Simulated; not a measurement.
# LaBi2BrO4, B3LYP: a self-consistent calculation at fixed positions

Program: an electronic-structure code (development build), plane waves with its own PAW datasets. The cell is a known structure type with other elements put in, then strained and with its atoms displaced. It was generated, and needn't be a real material.

## Input

Lengths are in Å, energies in eV and positions fractional. Keys for the starting density, mixing and convergence are left out.

```yaml
crystal:
  lattice:
    - [3.871682, 0.077703, -0.116763]
    - [0.077703, 4.059251, 0.070955]
    - [-0.269414, 0.163717, 9.281096]
  atoms:
    - { symbol: La, position: [0.998803, 0.038456, 0.980297] }
    - { symbol: Bi, position: [0.471405, 0.510363, 0.719764] }
    - { symbol: Bi, position: [0.544469, 0.5968, 0.306267] }
    - { symbol: Br, position: [0.005046, 0.060271, 0.470396] }
    - { symbol: O, position: [0.488209, 0.988918, 0.828314] }
    - { symbol: O, position: [0.929756, 0.563541, 0.832857] }
    - { symbol: O, position: [0.460521, 0.938782, 0.16325] }
    - { symbol: O, position: [0.962783, 0.453985, 0.158007] }
kpoints:
  mp_grid: { grid: [3, 3, 1], shift: [0, 0, 0] }
magnetization:
  spin_polarized: false
scf:
  occupations: { method: gaussian, width: 0.0413 }
hamiltonian:
  pseudopotentials: { kind: paw }
  xc: b3lyp
basis:
  ecutwfc: 420
```

## Result

The hybrid ran on the mesh above. Its free energy and density were then corrected to a 5×5×2 mesh, by adding the change that a BLYP run showed between the two meshes.

- Free energy: -36164.1757 eV per cell, -4520.5220 eV per atom (its zero depends on the PAW datasets)
- Valence electrons: 72
- k-points at the start of the run: 5
- Spin: not polarised

Electrons near each atom are the smooth valence density's integral over a sphere (radii in Å: La 1.40, Bi 1.40, Br 1.40, O 0.95). The spheres may overlap, only waves up to 11 Å⁻¹ are summed, and the values aren't ionic charges.

| Atom | Electrons |
|---|---|
| La 1 | 8.22 |
| Bi 2 | 12.77 |
| Bi 3 | 12.92 |
| Br 4 | 6.15 |
| O 5 | 5.75 |
| O 6 | 5.79 |
| O 7 | 5.80 |
| O 8 | 5.63 |

Long-wave Fourier components of the smooth valence density, as its integral over the cell times exp(-iG·r), in electrons:

| h k l | d, Å | Re | Im |
|---|---|---|---|
| 0 0 1 | 9.264 | 7.92 | 0.79 |
| 0 0 2 | 4.632 | -17.7 | 5.75 |
| 0 1 0 | 4.055 | -8.06 | 6.17 |
| 1 0 0 | 3.864 | -9.40 | 2.58 |
| 0 1 1 | 3.766 | 8.89 | -1.95 |
| 0 1 -1 | 3.665 | 3.37 | 1.00 |
| 1 0 -1 | 3.645 | 4.10 | 1.56 |
| 1 0 1 | 3.493 | 8.60 | -0.43 |
| 0 1 2 | 3.108 | 15.0 | -6.17 |
| 0 0 3 | 3.088 | -5.85 | -4.59 |
| 1 0 -2 | 3.059 | 24.1 | -0.71 |
| 0 1 -2 | 2.997 | 21.3 | -8.10 |
| 1 0 2 | 2.883 | 15.8 | -1.36 |
| 1 1 0 | 2.856 | 1.95 | -12.5 |

This state isn't known to be the ground state.
